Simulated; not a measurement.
# Zr3Ti, a composed functional: a self-consistent calculation at fixed positions

Program: an electronic-structure code (development build), plane waves with its own PAW datasets. The cell is a known structure type with other elements put in, at an estimated volume. It was generated, and needn't be a real material.

## Input

Lengths are in Å, energies in eV and positions fractional. Keys for the starting density, mixing and convergence are left out.

```yaml
crystal:
  lattice:
    - [4.216999, 0.0, 0.0]
    - [0.0, 4.216999, 0.0]
    - [0.0, 0.0, 4.216999]
  atoms:
    - { symbol: Zr, position: [0.0, 0.5, 0.5] }
    - { symbol: Zr, position: [0.5, 0.0, 0.5] }
    - { symbol: Zr, position: [0.5, 0.5, 0.0] }
    - { symbol: Ti, position: [0.0, 0.0, 0.0] }
kpoints:
  mp_grid: { grid: [4, 4, 4], shift: [0.5, 0.5, 0.5] }
magnetization:
  spin_polarized: false
scf:
  occupations: { method: methfessel_paxton, width: 0.1282 }
  lower_state_search: "off"
hamiltonian:
  pseudopotentials: { kind: paw }
  xc: { exchange: { rpw86: 0.58, rpbe: 0.42 }, correlation: pbesol }
basis:
  ecutwfc: 420
```

## Result

- Free energy: -15166.9364 eV per cell, -3791.7341 eV per atom (its zero depends on the PAW datasets)
- Energy extrapolated to zero smearing: -15166.9310 eV per cell
- Valence electrons: 48
- k-points at the start of the run: 4
- Spin: not polarised

Electrons near each atom are the smooth valence density's integral over a sphere (radii in Å: Zr 1.40, Ti 1.40). The spheres may overlap, only waves up to 11 Å⁻¹ are summed, and the values aren't ionic charges.

| Atom | Electrons |
|---|---|
| Zr 1 | 10.39 |
| Zr 2 | 10.39 |
| Zr 3 | 10.39 |
| Ti 4 | 11.06 |

Long-wave Fourier components of the smooth valence density, as its integral over the cell times exp(-iG·r), in electrons:

| h k l | d, Å | Re | Im |
|---|---|---|---|
| 0 0 1 | 4.217 | 0.93 | 0.00 |
| 0 1 0 | 4.217 | 0.93 | 0.00 |
| 1 0 0 | 4.217 | 0.93 | 0.00 |
| 0 1 1 | 2.982 | 1.37 | 0.00 |
| 0 1 -1 | 2.982 | 1.37 | 0.00 |
| 1 0 1 | 2.982 | 1.37 | 0.00 |
| 1 0 -1 | 2.982 | 1.37 | 0.00 |
| 1 1 0 | 2.982 | 1.37 | 0.00 |
| 1 -1 0 | 2.982 | 1.37 | 0.00 |
| 1 1 1 | 2.435 | 19.4 | 0.00 |
| 1 1 -1 | 2.435 | 19.4 | 0.00 |
| 1 -1 1 | 2.435 | 19.4 | 0.00 |
| 1 -1 -1 | 2.435 | 19.4 | 0.00 |
| 0 0 2 | 2.108 | 15.7 | 0.00 |

This state isn't known to be the ground state.
